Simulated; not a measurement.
# Cu4Er3Ru4, r2SCAN: a self-consistent calculation at fixed positions

Program: an electronic-structure code (development build), plane waves with its own PAW datasets. The cell is a known structure type with other elements put in, then strained and with its atoms displaced. It was generated, and needn't be a real material.

## Input

Lengths are in Å, energies in eV and positions fractional. Keys for the starting density, mixing and convergence are left out.

```yaml
crystal:
  lattice:
    - [0.033363, 0.011447, 3.953907]
    - [-0.028632, -6.310801, -0.018145]
    - [6.575243, 3.179668, -1.912487]
  atoms:
    - { symbol: Cu, position: [0.340476, 0.144347, 0.665483], spin: 1.0 }
    - { symbol: Cu, position: [0.669363, 0.867648, 0.340718], spin: -1.0 }
    - { symbol: Cu, position: [0.326702, 0.508205, 0.663872], spin: -1.0 }
    - { symbol: Cu, position: [0.676917, 0.475755, 0.343993], spin: 1.0 }
    - { symbol: Er, position: [0.144739, 0.152428, 0.264853], spin: 3.0 }
    - { symbol: Er, position: [0.861733, 0.876265, 0.739262], spin: -3.0 }
    - { symbol: Ru, position: [0.214375, 0.730044, 0.442114], spin: -2.0 }
    - { symbol: Ru, position: [0.799405, 0.300361, 0.587819], spin: 2.0 }
    - { symbol: Er, position: [0.986447, 0.502325, 0.992349], spin: -3.0 }
    - { symbol: Ru, position: [0.498597, 0.805843, 0.991858], spin: -2.0 }
    - { symbol: Ru, position: [0.506851, 0.199066, 0.001629], spin: 2.0 }
kpoints:
  mp_grid: { grid: [5, 3, 3], shift: [0.0, 0.0, 0.0] }
magnetization:
  spin_polarized: true
scf:
  occupations: { method: fermi_dirac }
hamiltonian:
  pseudopotentials: { kind: paw }
  xc: r2scan
basis:
  ecutwfc: 500
```

## Result

- Free energy: -86384.6573 eV per cell, -7853.1507 eV per atom (its zero depends on the PAW datasets)
- Energy extrapolated to zero smearing: -86384.4833 eV per cell
- Valence electrons: 206
- k-points at the start of the run: 23
- Spin: collinear

Electrons near each atom are the smooth valence density's integral over a sphere (radii in Å: Cu 1.40, Er 1.40, Ru 1.40). The spheres may overlap, only waves up to 11 Å⁻¹ are summed, and the values aren't ionic charges. The spin moments are the program's own, from other spheres that don't overlap.

| Atom | Electrons | Spin moment, μB |
|---|---|---|
| Cu 1 | 19.36 | 0.02 |
| Cu 2 | 19.11 | 0.02 |
| Cu 3 | 19.41 | 0.02 |
| Cu 4 | 19.20 | 0.02 |
| Er 5 | 20.08 | 2.96 |
| Er 6 | 20.10 | -2.98 |
| Ru 7 | 15.48 | 0.10 |
| Ru 8 | 15.61 | 0.04 |
| Er 9 | 20.18 | -2.96 |
| Ru 10 | 15.53 | 0.12 |
| Ru 11 | 15.58 | 0.10 |

Long-wave Fourier components of the smooth valence density, as its integral over the cell times exp(-iG·r), in electrons:

| h k l | d, Å | Re | Im |
|---|---|---|---|
| 0 0 1 | 6.577 | -18.2 | 4.83 |
| 0 1 -1 | 5.710 | -1.64 | 1.00 |
| 0 1 0 | 5.670 | -3.61 | -4.10 |
| 1 0 0 | 3.804 | -10.7 | 1.84 |
| 1 0 -1 | 3.769 | -9.51 | 1.45 |
| 0 1 -2 | 3.616 | 5.17 | 5.27 |
| 0 1 1 | 3.586 | 2.41 | -0.67 |
| 1 -1 0 | 3.359 | 7.45 | -1.12 |
| 1 1 -1 | 3.342 | 10.9 | -1.73 |
| 0 0 2 | 3.288 | -7.97 | 1.88 |
| 0 2 -1 | 3.155 | 5.78 | -8.63 |
| 1 -1 1 | 3.015 | -17.6 | -0.92 |
| 1 1 0 | 2.991 | -21.5 | -0.03 |
| 1 -1 -1 | 2.968 | -15.9 | 0.47 |

This state isn't known to be the ground state. An open f shell has many self-consistent states, and a run often ends in a higher one.
